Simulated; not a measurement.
# Rh3Ti, PBE: a self-consistent calculation at fixed positions

Program: an electronic-structure code (development build), plane waves with its own PAW datasets. The cell is a known structure type with other elements put in, then strained and with its atoms displaced. It was generated, and needn't be a real material.

## Input

Lengths are in Å, energies in eV and positions fractional. Keys for the starting density, mixing and convergence are left out.

```yaml
crystal:
  lattice:
    - [3.802057, 0.058354, 0.027716]
    - [0.058354, 3.906313, 0.088789]
    - [0.027716, 0.088789, 3.76796]
  atoms:
    - { symbol: Rh, position: [0.005488, 0.4844, 0.455226] }
    - { symbol: Rh, position: [0.496163, 0.023576, 0.48092] }
    - { symbol: Rh, position: [0.477947, 0.519423, 0.003777] }
    - { symbol: Ti, position: [0.983172, 0.978169, 0.010227] }
kpoints:
  mp_grid: { grid: [5, 5, 5], shift: [0.0, 0.5, 0.5] }
magnetization:
  spin_polarized: false
scf:
  occupations: { method: fermi_dirac }
  lower_state_search: "off"
hamiltonian:
  pseudopotentials: { kind: paw }
  xc: pbe
basis:
  ecutwfc: 420
```

## Result

- Free energy: -21710.3719 eV per cell, -5427.5930 eV per atom (its zero depends on the PAW datasets)
- Energy extrapolated to zero smearing: -21710.3138 eV per cell
- Valence electrons: 63
- k-points at the start of the run: 63
- Spin: not polarised

Electrons near each atom are the smooth valence density's integral over a sphere (radii in Å: Rh 1.40, Ti 1.40). The spheres may overlap, only waves up to 11 Å⁻¹ are summed, and the values aren't ionic charges.

| Atom | Electrons |
|---|---|
| Rh 1 | 16.56 |
| Rh 2 | 16.51 |
| Rh 3 | 16.54 |
| Ti 4 | 11.23 |

Long-wave Fourier components of the smooth valence density, as its integral over the cell times exp(-iG·r), in electrons:

| h k l | d, Å | Re | Im |
|---|---|---|---|
| 0 1 0 | 3.902 | -4.14 | -0.37 |
| 1 0 0 | 3.800 | -3.96 | -1.57 |
| 0 0 1 | 3.765 | -3.44 | -5.86 |
| 0 1 1 | 2.774 | -3.78 | 5.93 |
| 1 1 0 | 2.764 | -3.26 | 2.42 |
| 1 0 1 | 2.693 | -2.81 | -1.84 |
| 1 -1 0 | 2.683 | -3.16 | 1.90 |
| 1 0 -1 | 2.657 | -2.56 | 1.64 |
| 0 1 -1 | 2.649 | -2.91 | 3.06 |
| 1 1 1 | 2.275 | 28.9 | 3.59 |
| 1 -1 -1 | 2.208 | 27.3 | -0.35 |
| 1 1 -1 | 2.184 | 27.3 | -1.54 |
| 1 -1 1 | 2.163 | 26.9 | 4.49 |
| 0 2 0 | 1.951 | 23.0 | -0.93 |

This state isn't known to be the ground state.
